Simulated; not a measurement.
# Na2NiP2O6, r2SCAN: a self-consistent calculation at fixed positions

Program: an electronic-structure code (development build), plane waves with its own PAW datasets. The cell is a known structure type with other elements put in, at an estimated volume. It was generated, and needn't be a real material.

## Input

Lengths are in Å, energies in eV and positions fractional. Keys for the starting density, mixing and convergence are left out.

```yaml
crystal:
  lattice:
    - [2.557593, 4.429879, 0.0]
    - [-2.557593, 4.429879, 0.0]
    - [0.0, -2.953249, 5.661246]
  atoms:
    - { symbol: Na, position: [0.20144, 0.20144, 0.60432] }
    - { symbol: Na, position: [0.79856, 0.79856, 0.39568] }
    - { symbol: Ni, position: [0.0, 0.0, 0.0] }
    - { symbol: P, position: [0.59049, 0.59049, 0.77147] }
    - { symbol: P, position: [0.40951, 0.40951, 0.22853] }
    - { symbol: O, position: [0.79945, 0.29894, 0.76823] }
    - { symbol: O, position: [0.66984, 0.79945, 0.76823] }
    - { symbol: O, position: [0.29894, 0.66984, 0.76823] }
    - { symbol: O, position: [0.20055, 0.70106, 0.23177] }
    - { symbol: O, position: [0.33016, 0.20055, 0.23177] }
    - { symbol: O, position: [0.70106, 0.33016, 0.23177] }
kpoints:
  mp_grid: { grid: [4, 4, 3], shift: [0.0, 0.0, 0.0] }
magnetization:
  spin_polarized: false
scf:
  occupations: { method: fermi_dirac }
  lower_state_search: "off"
hamiltonian:
  pseudopotentials: { kind: paw }
  xc: r2scan
basis:
  ecutwfc: 500
```

## Result

- Free energy: -13746.9652 eV per cell, -1249.7241 eV per atom (its zero depends on the PAW datasets)
- Energy extrapolated to zero smearing: -13746.8796 eV per cell
- Valence electrons: 82
- k-points at the start of the run: 26
- Spin: not polarised

Electrons near each atom are the smooth valence density's integral over a sphere (radii in Å: Na 1.40, Ni 1.38, P 1.39, O 0.95). The spheres may overlap, only waves up to 11 Å⁻¹ are summed, and the values aren't ionic charges.

| Atom | Electrons |
|---|---|
| Na 1 | 8.27 |
| Na 2 | 8.27 |
| Ni 3 | 17.46 |
| P 4 | 12.15 |
| P 5 | 12.15 |
| O 6 | 6.17 |
| O 7 | 6.17 |
| O 8 | 6.17 |
| O 9 | 6.17 |
| O 10 | 6.17 |
| O 11 | 6.17 |

Long-wave Fourier components of the smooth valence density, as its integral over the cell times exp(-iG·r), in electrons:

| h k l | d, Å | Re | Im |
|---|---|---|---|
| 0 0 1 | 5.661 | 8.56 | 0.00 |
| 0 1 0 | 4.287 | 10.2 | 0.00 |
| 1 0 0 | 4.287 | 10.2 | 0.00 |
| 1 1 -1 | 4.287 | 10.2 | 0.00 |
| 0 1 -1 | 3.928 | 13.8 | 0.00 |
| 1 0 -1 | 3.928 | 13.8 | 0.00 |
| 1 1 0 | 3.928 | 13.8 | 0.00 |
| 0 1 1 | 3.065 | 7.89 | 0.00 |
| 1 0 1 | 3.065 | 7.89 | 0.00 |
| 1 1 -2 | 3.065 | 7.89 | 0.00 |
| 0 0 2 | 2.831 | -11.8 | 0.00 |
| 0 1 -2 | 2.696 | 33.7 | 0.00 |
| 1 0 -2 | 2.696 | 33.7 | 0.00 |
| 1 1 1 | 2.696 | 33.7 | 0.00 |

This state isn't known to be the ground state.
